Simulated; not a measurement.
# Ag2Sc2O4, LDA: a self-consistent calculation at fixed positions

Program: an electronic-structure code (development build), plane waves with its own PAW datasets. The cell is disordered. It was generated, and needn't be a real material.

## Input

Lengths are in Å, energies in eV and positions fractional. Keys for the starting density, mixing and convergence are left out.

```yaml
crystal:
  lattice:
    - [4.749257, 0.450801, -2.457533]
    - [-0.042454, 4.77047, 1.32701]
    - [4.23953, 0.226806, 3.305414]
  atoms:
    - { symbol: Ag, position: [0.176029, 0.329015, 0.925179] }
    - { symbol: Ag, position: [0.132644, 0.999118, 0.445202] }
    - { symbol: Sc, position: [0.515721, 0.891461, 0.713787] }
    - { symbol: Sc, position: [0.820158, 0.777379, 0.108014] }
    - { symbol: O, position: [0.068572, 0.45475, 0.467383] }
    - { symbol: O, position: [0.815032, 0.449762, 0.817472] }
    - { symbol: O, position: [0.417259, 0.402913, 0.41955] }
    - { symbol: O, position: [0.535014, 0.172633, 0.038473] }
kpoints:
  mp_grid: { grid: [4, 4, 4], shift: [0.0, 0.5, 0.5] }
magnetization:
  spin_polarized: false
scf:
  occupations: { method: fermi_dirac }
  lower_state_search: "off"
hamiltonian:
  pseudopotentials: { kind: paw }
  xc: lda
basis:
  ecutwfc: 420
```

## Result

- Free energy: -21304.2432 eV per cell, -2663.0304 eV per atom (its zero depends on the PAW datasets)
- Energy extrapolated to zero smearing: -21304.1339 eV per cell
- Valence electrons: 84
- k-points at the start of the run: 32
- Spin: not polarised

Electrons near each atom are the smooth valence density's integral over a sphere (radii in Å: Ag 1.40, Sc 1.40, O 0.95). The spheres may overlap, only waves up to 11 Å⁻¹ are summed, and the values aren't ionic charges.

| Atom | Electrons |
|---|---|
| Ag 1 | 18.02 |
| Ag 2 | 18.02 |
| Sc 3 | 9.31 |
| Sc 4 | 9.30 |
| O 5 | 5.31 |
| O 6 | 5.36 |
| O 7 | 5.37 |
| O 8 | 5.41 |

Long-wave Fourier components of the smooth valence density, as the integral over the cell of the density times exp(-iG·r), in electrons:

| h k l | d, Å | Re | Im |
|---|---|---|---|
| 1 0 0 | 4.817 | 10.3 | -16.5 |
| 0 1 0 | 4.799 | 4.35 | -11.3 |
| 0 0 1 | 4.739 | 1.33 | 4.58 |
| 1 0 1 | 4.508 | -3.41 | 5.39 |
| 0 1 1 | 3.873 | -7.23 | -13.0 |
| 1 -1 0 | 3.686 | 14.4 | -0.48 |
| 1 1 1 | 3.445 | -12.8 | 0.35 |
| 1 1 0 | 3.171 | -18.9 | -4.33 |
| 1 -1 1 | 3.147 | -11.3 | -2.36 |
| 0 1 -1 | 3.026 | -13.9 | -2.56 |
| 1 0 -1 | 2.817 | -3.38 | 12.8 |
| 1 -1 -1 | 2.719 | 9.25 | 18.2 |
| 2 0 1 | 2.672 | -9.01 | 5.44 |
| 1 0 2 | 2.632 | 30.1 | -5.46 |

This state isn't known to be the ground state.
